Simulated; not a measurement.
# CrSe, PBE +U: a self-consistent calculation at fixed positions

Program: an electronic-structure code (development build), plane waves with its own PAW datasets. The cell is a known structure type with other elements put in, at an estimated volume. It was generated, and needn't be a real material.

## Input

Lengths are in Å, energies in eV and positions fractional. Keys for the starting density, mixing and convergence are left out.

```yaml
crystal:
  lattice:
    - [0.0, 2.88965925, 2.88965925]
    - [2.88965925, 0.0, 2.88965925]
    - [2.88965925, 2.88965925, 0.0]
  atoms:
    - { symbol: Cr, position: [0.0, 0.0, 0.0], spin: 3.0 }
    - { symbol: Se, position: [0.25, 0.25, 0.25] }
kpoints:
  mp_grid: { grid: [5, 5, 5], shift: [0.0, 0.0, 0.0] }
magnetization:
  spin_polarized: true
scf:
  occupations: { method: gaussian, width: 0.0241 }
hamiltonian:
  pseudopotentials: { kind: paw }
  xc: pbe
  hubbard:
    sites: [{ species: Cr, l: d, u_eff: 2.32 }]
    projectors: all-electron-ortho-atomic
basis:
  ecutwfc: 420
```

## Result

- Free energy: -8846.1505 eV per cell, -4423.0753 eV per atom (its zero depends on the PAW datasets)
- Energy extrapolated to zero smearing: -8846.1497 eV per cell
- Valence electrons: 30
- k-points at the start of the run: 10
- Spin: collinear
- Total spin moment of the cell: about 4.0 μB

Electrons near each atom are the smooth valence density's integral over a sphere (radii in Å: Cr 1.40, Se 1.40). The spheres may overlap, only waves up to 11 Å⁻¹ are summed, and the values aren't ionic charges. The spin moments are the program's own, from other spheres that don't overlap.

| Atom | Electrons | Spin moment, μB |
|---|---|---|
| Cr 1 | 13.10 | 3.60 |
| Se 2 | 15.17 | -0.21 |

Eigenvalues of the Hubbard occupation matrices (spin up; spin down):

- Cr 1 3d: 0.85 0.85 0.85 0.96 0.96; 0.04 0.04 0.08 0.08 0.08

Long-wave Fourier components of the smooth valence density, as the integral over the cell of the density times exp(-iG·r), in electrons:

| h k l | d, Å | Re | Im |
|---|---|---|---|
| 0 0 1 | 3.337 | 9.97 | -11.6 |
| 0 1 0 | 3.337 | 9.97 | -11.6 |
| 1 0 0 | 3.337 | 9.97 | -11.6 |
| 1 1 1 | 3.337 | 9.97 | 11.6 |
| 0 1 1 | 2.890 | -1.45 | 0.00 |
| 1 0 1 | 2.890 | -1.45 | 0.00 |
| 1 1 0 | 2.890 | -1.45 | 0.00 |
| 1 2 1 | 2.043 | 14.8 | 0.00 |
| 2 1 1 | 2.043 | 14.8 | 0.00 |
| 0 1 -1 | 2.043 | 14.8 | 0.00 |
| 1 0 -1 | 2.043 | 14.8 | 0.00 |
| 1 1 2 | 2.043 | 14.8 | 0.00 |
| 1 -1 0 | 2.043 | 14.8 | 0.00 |
| 0 1 2 | 1.742 | 5.68 | 6.66 |

A later search on this cell and these settings reached a state 1.0 meV per atom lower, so the state above isn't the ground state.
